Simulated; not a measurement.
# Ni3MnRuY, r2SCAN +U: a self-consistent calculation at fixed positions

Program: an electronic-structure code (development build), plane waves with its own PAW datasets. The cell is a stack of two films. It was generated, and needn't be a real material.

## Input

Lengths are in Å, energies in eV and positions fractional. Keys for the starting density, mixing and convergence are left out.

```yaml
crystal:
  lattice:
    - [4.078544, -0.030415, 0.000833]
    - [0.025328, -3.64395, -0.048407]
    - [0.001341, 0.093552, 6.839715]
  atoms:
    - { symbol: Ni, position: [0.131326, 0.951112, 0.116132] }
    - { symbol: Ni, position: [0.609203, 0.993815, 0.349904] }
    - { symbol: Ni, position: [0.623469, 0.462381, 0.123247] }
    - { symbol: Mn, position: [0.103908, 0.489365, 0.33104] }
    - { symbol: Ru, position: [0.758288, 0.737394, 0.76266] }
    - { symbol: "Y", position: [0.213977, 0.247253, 0.773272] }
kpoints:
  mp_grid: { grid: [5, 5, 3], shift: [0.5, 0.5, 0.0] }
magnetization:
  spin_polarized: false
scf:
  occupations: { method: fermi_dirac }
  lower_state_search: "off"
hamiltonian:
  pseudopotentials: { kind: paw }
  xc: r2scan
  hubbard:
    projectors: all-electron-ortho-atomic
    sites:
      - { species: Mn, l: d, u_eff: 3.58 }
      - { species: Ni, l: d, u_eff: 6.69 }
basis:
  ecutwfc: 500
```

## Result

- Free energy: -31173.9382 eV per cell, -5195.6564 eV per atom (its zero depends on the PAW datasets)
- Energy extrapolated to zero smearing: -31173.8325 eV per cell
- Valence electrons: 96
- k-points at the start of the run: 38
- Spin: not polarised

Electrons near each atom are the smooth valence density's integral over a sphere (radii in Å: Ni 1.38, Mn 1.40, Ru 1.40, Y 1.40). The spheres may overlap, only waves up to 11 Å⁻¹ are summed, and the values aren't ionic charges.

| Atom | Electrons |
|---|---|
| Ni 1 | 17.79 |
| Ni 2 | 17.60 |
| Ni 3 | 17.70 |
| Mn 4 | 14.29 |
| Ru 5 | 15.09 |
| Y 6 | 9.08 |

Eigenvalues of the Hubbard occupation matrices (for one spin):

- Ni 1 3d: 0.88 0.91 0.92 0.93 0.94
- Ni 2 3d: 0.89 0.90 0.92 0.93 0.94
- Ni 3 3d: 0.82 0.92 0.93 0.94 0.95
- Mn 4 3d: 0.08 0.09 0.87 0.91 0.92

Long-wave Fourier components of the smooth valence density, as its integral over the cell times exp(-iG·r), in electrons:

| h k l | d, Å | Re | Im |
|---|---|---|---|
| 0 0 1 | 6.838 | 10.6 | -25.5 |
| 1 0 0 | 4.078 | -0.66 | 7.17 |
| 0 1 0 | 3.643 | 2.36 | 5.70 |
| 1 0 1 | 3.504 | -0.97 | 1.21 |
| 1 0 -1 | 3.502 | 5.97 | -6.88 |
| 0 0 2 | 3.419 | -24.9 | -2.19 |
| 0 1 -1 | 3.252 | 1.42 | 3.04 |
| 0 1 1 | 3.180 | -7.15 | -1.31 |
| 1 1 0 | 2.736 | -9.31 | -1.25 |
| 1 -1 0 | 2.697 | 8.44 | -8.05 |
| 1 0 2 | 2.621 | -4.84 | -6.68 |
| 1 0 -2 | 2.619 | 1.76 | -2.33 |
| 1 1 -1 | 2.558 | 21.1 | -4.22 |
| 0 1 -2 | 2.527 | 1.80 | -7.71 |

This state isn't known to be the ground state.
